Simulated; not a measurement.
# TlCl, PBEsol: a self-consistent calculation at fixed positions

Program: an electronic-structure code (development build), plane waves with its own PAW datasets. The cell matches entry 1011364 of the Crystallography Open Database, at 0.986 times its volume per atom.

## Input

Lengths are in Å, energies in eV and positions fractional. Keys for the starting density, mixing and convergence are left out.

```yaml
crystal:
  lattice:
    - [3.811712, 0.0, 0.0]
    - [0.0, 3.811712, 0.0]
    - [0.0, 0.0, 3.811712]
  atoms:
    - { symbol: Tl, position: [0.0, 0.0, 0.0] }
    - { symbol: Cl, position: [0.5, 0.5, 0.5] }
kpoints:
  mp_grid: { grid: [5, 5, 5], shift: [0.0, 0.0, 0.0] }
magnetization:
  spin_polarized: false
scf:
  occupations: { method: fermi_dirac, width: 0.0637 }
  lower_state_search: "off"
hamiltonian:
  pseudopotentials: { kind: paw }
  xc: pbesol
basis:
  ecutwfc: 420
```

## Result

- Free energy: -12358.3224 eV per cell, -6179.1612 eV per atom (its zero depends on the PAW datasets)
- Energy extrapolated to zero smearing: -12358.3224 eV per cell
- Valence electrons: 20
- k-points at the start of the run: 10
- Spin: not polarised

Electrons near each atom are the smooth valence density's integral over a sphere (radii in Å: Tl 1.40, Cl 1.28). The spheres may overlap, only waves up to 11 Å⁻¹ are summed, and the values aren't ionic charges.

| Atom | Electrons |
|---|---|
| Tl 1 | 11.11 |
| Cl 2 | 6.13 |

Long-wave Fourier components of the smooth valence density, as its integral over the cell times exp(-iG·r), in electrons:

| h k l | d, Å | Re | Im |
|---|---|---|---|
| 0 0 1 | 3.812 | 3.87 | 0.00 |
| 0 1 0 | 3.812 | 3.87 | 0.00 |
| 1 0 0 | 3.812 | 3.87 | 0.00 |
| 0 1 1 | 2.695 | 9.07 | 0.00 |
| 0 1 -1 | 2.695 | 9.07 | 0.00 |
| 1 0 1 | 2.695 | 9.07 | 0.00 |
| 1 0 -1 | 2.695 | 9.07 | 0.00 |
| 1 1 0 | 2.695 | 9.07 | 0.00 |
| 1 -1 0 | 2.695 | 9.07 | 0.00 |
| 1 1 1 | 2.201 | 2.77 | 0.00 |
| 1 1 -1 | 2.201 | 2.77 | 0.00 |
| 1 -1 1 | 2.201 | 2.77 | 0.00 |
| 1 -1 -1 | 2.201 | 2.77 | 0.00 |
| 0 0 2 | 1.906 | 4.60 | 0.00 |

This state isn't known to be the ground state.
